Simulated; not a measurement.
# Tl6Cl2O2, PBE: a self-consistent calculation at fixed positions

Program: an electronic-structure code (development build), plane waves with its own PAW datasets. The cell is a known structure type with other elements put in, then strained and with its atoms displaced. It was generated, and needn't be a real material.

## Input

Lengths are in Å, energies in eV and positions fractional. Keys for the starting density, mixing and convergence are left out.

```yaml
crystal:
  lattice:
    - [3.48941, 5.987518, 0.045347]
    - [-3.441884, 5.960079, 0.078721]
    - [-0.0297, 0.063744, 6.126511]
  atoms:
    - { symbol: Tl, position: [0.164644, 0.158509, 0.244415] }
    - { symbol: Tl, position: [0.835467, 0.331259, 0.742947] }
    - { symbol: Tl, position: [0.688547, 0.153314, 0.245757] }
    - { symbol: Tl, position: [0.828434, 0.841692, 0.749181] }
    - { symbol: Tl, position: [0.168573, 0.67442, 0.251649] }
    - { symbol: Tl, position: [0.332455, 0.830314, 0.75966] }
    - { symbol: Cl, position: [0.66943, 0.669717, 0.247557] }
    - { symbol: Cl, position: [0.332169, 0.330943, 0.747272] }
    - { symbol: O, position: [0.006131, 0.99449, 0.009274] }
    - { symbol: O, position: [0.005201, 0.990378, 0.504897] }
kpoints:
  mp_grid: { grid: [3, 3, 3], shift: [0.0, 0.5, 0.5] }
magnetization:
  spin_polarized: false
scf:
  occupations: { method: fermi_dirac }
  lower_state_search: "off"
hamiltonian:
  pseudopotentials: { kind: paw }
  xc: pbe
basis:
  ecutwfc: 420
```

## Result

- Free energy: -71960.5986 eV per cell, -7196.0599 eV per atom (its zero depends on the PAW datasets)
- Energy extrapolated to zero smearing: -71960.5985 eV per cell
- Valence electrons: 104
- k-points at the start of the run: 14
- Spin: not polarised

Electrons near each atom are the smooth valence density's integral over a sphere (radii in Å: Tl 1.40, Cl 1.28, O 0.95). The spheres may overlap, only waves up to 11 Å⁻¹ are summed, and the values aren't ionic charges.

| Atom | Electrons |
|---|---|
| Tl 1 | 11.21 |
| Tl 2 | 11.18 |
| Tl 3 | 11.23 |
| Tl 4 | 11.20 |
| Tl 5 | 11.22 |
| Tl 6 | 11.20 |
| Cl 7 | 6.14 |
| Cl 8 | 6.14 |
| O 9 | 5.57 |
| O 10 | 5.56 |

Long-wave Fourier components of the smooth valence density, as its integral over the cell times exp(-iG·r), in electrons:

| h k l | d, Å | Re | Im |
|---|---|---|---|
| 0 0 1 | 6.125 | 0.66 | -0.20 |
| 1 0 0 | 6.016 | 17.4 | 0.31 |
| 0 1 0 | 5.974 | 18.3 | 1.30 |
| 1 1 0 | 5.973 | 17.8 | -0.51 |
| 1 1 1 | 4.322 | 6.47 | -1.80 |
| 0 1 1 | 4.318 | -5.34 | -0.96 |
| 1 0 1 | 4.296 | -7.25 | -2.14 |
| 1 0 -1 | 4.288 | 6.27 | 0.70 |
| 0 1 -1 | 4.237 | 6.91 | 1.48 |
| 1 1 -1 | 4.232 | -6.35 | 0.51 |
| 1 -1 0 | 3.465 | 2.77 | 1.30 |
| 2 1 0 | 3.465 | 2.76 | -0.45 |
| 1 2 0 | 3.441 | 2.70 | 1.50 |
| 0 0 2 | 3.063 | -40.5 | -1.59 |

This state isn't known to be the ground state.
